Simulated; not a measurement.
# Al4I4Se4, a composed functional: a self-consistent calculation at fixed positions

Program: an electronic-structure code (development build), plane waves with its own PAW datasets. The cell is a known structure type with other elements put in, then strained and with its atoms displaced. It was generated, and needn't be a real material.

## Input

Lengths are in Å, energies in eV and positions fractional. Keys for the starting density, mixing and convergence are left out.

```yaml
crystal:
  lattice:
    - [8.127629, 0.016172, 0.001007]
    - [0.019403, 9.753134, -0.005728]
    - [0.000493, -0.002336, 3.983732]
  atoms:
    - { symbol: Al, position: [0.124197, 0.141722, 0.266974] }
    - { symbol: Al, position: [0.874112, 0.881444, 0.740689] }
    - { symbol: Al, position: [0.638619, 0.376139, 0.242809] }
    - { symbol: Al, position: [0.370114, 0.612682, 0.715059] }
    - { symbol: I, position: [0.501086, 0.82304, 0.253411] }
    - { symbol: I, position: [0.511452, 0.174736, 0.732745] }
    - { symbol: I, position: [0.96009, 0.665674, 0.247063] }
    - { symbol: I, position: [0.032837, 0.305242, 0.735298] }
    - { symbol: Se, position: [0.832419, 0.04519, 0.278315] }
    - { symbol: Se, position: [0.171341, 0.953241, 0.773187] }
    - { symbol: Se, position: [0.330771, 0.444204, 0.284165] }
    - { symbol: Se, position: [0.703628, 0.540827, 0.759091] }
kpoints:
  mp_grid: { grid: [3, 2, 5], shift: [0.5, 0.0, 0.0] }
magnetization:
  spin_polarized: false
scf:
  occupations: { method: gaussian, width: 0.0616 }
  lower_state_search: "off"
hamiltonian:
  pseudopotentials: { kind: paw }
  xc: { exchange: b88, correlation: lda }
basis:
  ecutwfc: 420
```

## Result

- Free energy: -54671.5877 eV per cell, -4555.9656 eV per atom (its zero depends on the PAW datasets)
- Energy extrapolated to zero smearing: -54671.5843 eV per cell
- Valence electrons: 144
- k-points at the start of the run: 16
- Spin: not polarised

Electrons near each atom are the smooth valence density's integral over a sphere (radii in Å: Al 1.40, I 1.40, Se 1.40). The spheres may overlap, only waves up to 11 Å⁻¹ are summed, and the values aren't ionic charges.

| Atom | Electrons |
|---|---|
| Al 1 | 1.94 |
| Al 2 | 1.87 |
| Al 3 | 1.81 |
| Al 4 | 1.74 |
| I 5 | 15.12 |
| I 6 | 15.13 |
| I 7 | 15.16 |
| I 8 | 15.24 |
| Se 9 | 15.12 |
| Se 10 | 15.03 |
| Se 11 | 15.11 |
| Se 12 | 15.04 |

Long-wave Fourier components of the smooth valence density, as its integral over the cell times exp(-iG·r), in electrons:

| h k l | d, Å | Re | Im |
|---|---|---|---|
| 0 1 0 | 9.753 | 0.81 | -2.71 |
| 1 0 0 | 8.128 | 2.32 | 3.09 |
| 1 1 0 | 6.256 | -3.33 | -1.95 |
| 1 -1 0 | 6.232 | 8.32 | -1.71 |
| 0 2 0 | 4.877 | 12.0 | -1.03 |
| 1 2 0 | 4.189 | 29.6 | -2.75 |
| 1 -2 0 | 4.174 | -25.9 | 7.04 |
| 2 0 0 | 4.064 | 16.4 | 3.10 |
| 0 0 1 | 3.984 | -5.30 | 0.16 |
| 2 1 0 | 3.756 | 3.26 | -6.56 |
| 2 -1 0 | 3.746 | 7.52 | -3.48 |
| 0 1 -1 | 3.689 | -25.2 | 2.65 |
| 0 1 1 | 3.686 | 27.2 | 5.85 |
| 1 0 1 | 3.578 | 5.01 | 2.07 |

This state isn't known to be the ground state.
